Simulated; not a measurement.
# BeK4As2, r2SCANh: a self-consistent calculation at fixed positions

Program: an electronic-structure code (development build), plane waves with its own PAW datasets. The cell is strained, with displaced atoms. It was generated, and needn't be a real material.

## Input

Lengths are in Å, energies in eV and positions fractional. Keys for the starting density, mixing and convergence are left out.

```yaml
crystal:
  lattice:
    - [2.940322, 5.168369, 0.074502]
    - [-2.818675, 5.098136, -0.061396]
    - [0.165186, -3.41071, 8.54983]
  atoms:
    - { symbol: Be, position: [0.926969, 0.046873, 0.983403] }
    - { symbol: K, position: [0.375793, 0.36493, 0.13819] }
    - { symbol: K, position: [0.586436, 0.630335, 0.844084] }
    - { symbol: As, position: [0.070172, 0.048182, 0.230786] }
    - { symbol: As, position: [0.98876, 0.89683, 0.753541] }
    - { symbol: K, position: [0.166473, 0.302373, 0.64567] }
    - { symbol: K, position: [0.765296, 0.782101, 0.371698] }
kpoints:
  mp_grid: { grid: [3, 3, 1], shift: [0, 0, 0] }
magnetization:
  spin_polarized: false
scf:
  occupations: { method: fermi_dirac }
hamiltonian:
  pseudopotentials: { kind: paw }
  xc: r2scanh
basis:
  ecutwfc: 500
```

## Result

The hybrid ran on the mesh above. Its free energy and density were then corrected to a 4×4×2 mesh, by adding the change that an r2SCAN run showed between the two meshes.

- Free energy: -15994.6675 eV per cell, -2284.9525 eV per atom (its zero depends on the PAW datasets)
- Valence electrons: 68
- k-points at the start of the run: 5
- Spin: not polarised

Electrons near each atom are the smooth valence density's integral over a sphere (radii in Å: Be 1.31, K 1.40, As 1.40). The spheres may overlap, only waves up to 11 Å⁻¹ are summed, and the values aren't ionic charges.

| Atom | Electrons |
|---|---|
| Be 1 | 1.91 |
| K 2 | 7.83 |
| K 3 | 7.84 |
| As 4 | 14.03 |
| As 5 | 14.17 |
| K 6 | 7.85 |
| K 7 | 7.82 |

Long-wave Fourier components of the smooth valence density, as its integral over the cell times exp(-iG·r), in electrons:

| h k l | d, Å | Re | Im |
|---|---|---|---|
| 0 0 1 | 8.547 | 2.97 | 1.35 |
| 1 1 -1 | 5.031 | 15.9 | -1.90 |
| 1 0 0 | 5.015 | 19.4 | -4.46 |
| 0 1 0 | 4.841 | 13.9 | 3.71 |
| 1 1 0 | 4.767 | 8.18 | 0.77 |
| 0 1 -1 | 4.696 | 7.33 | 3.10 |
| 1 0 -1 | 4.647 | -2.69 | -4.87 |
| 0 0 2 | 4.274 | -28.9 | -2.40 |
| 1 0 1 | 4.062 | -9.05 | -0.01 |
| 1 1 -2 | 4.003 | -21.8 | 1.62 |
| 0 1 1 | 3.852 | -11.1 | -5.97 |
| 0 1 -2 | 3.642 | 4.19 | -4.51 |
| 1 1 1 | 3.631 | 5.99 | 0.54 |
| 1 0 -2 | 3.531 | -0.01 | 9.16 |

This state isn't known to be the ground state.
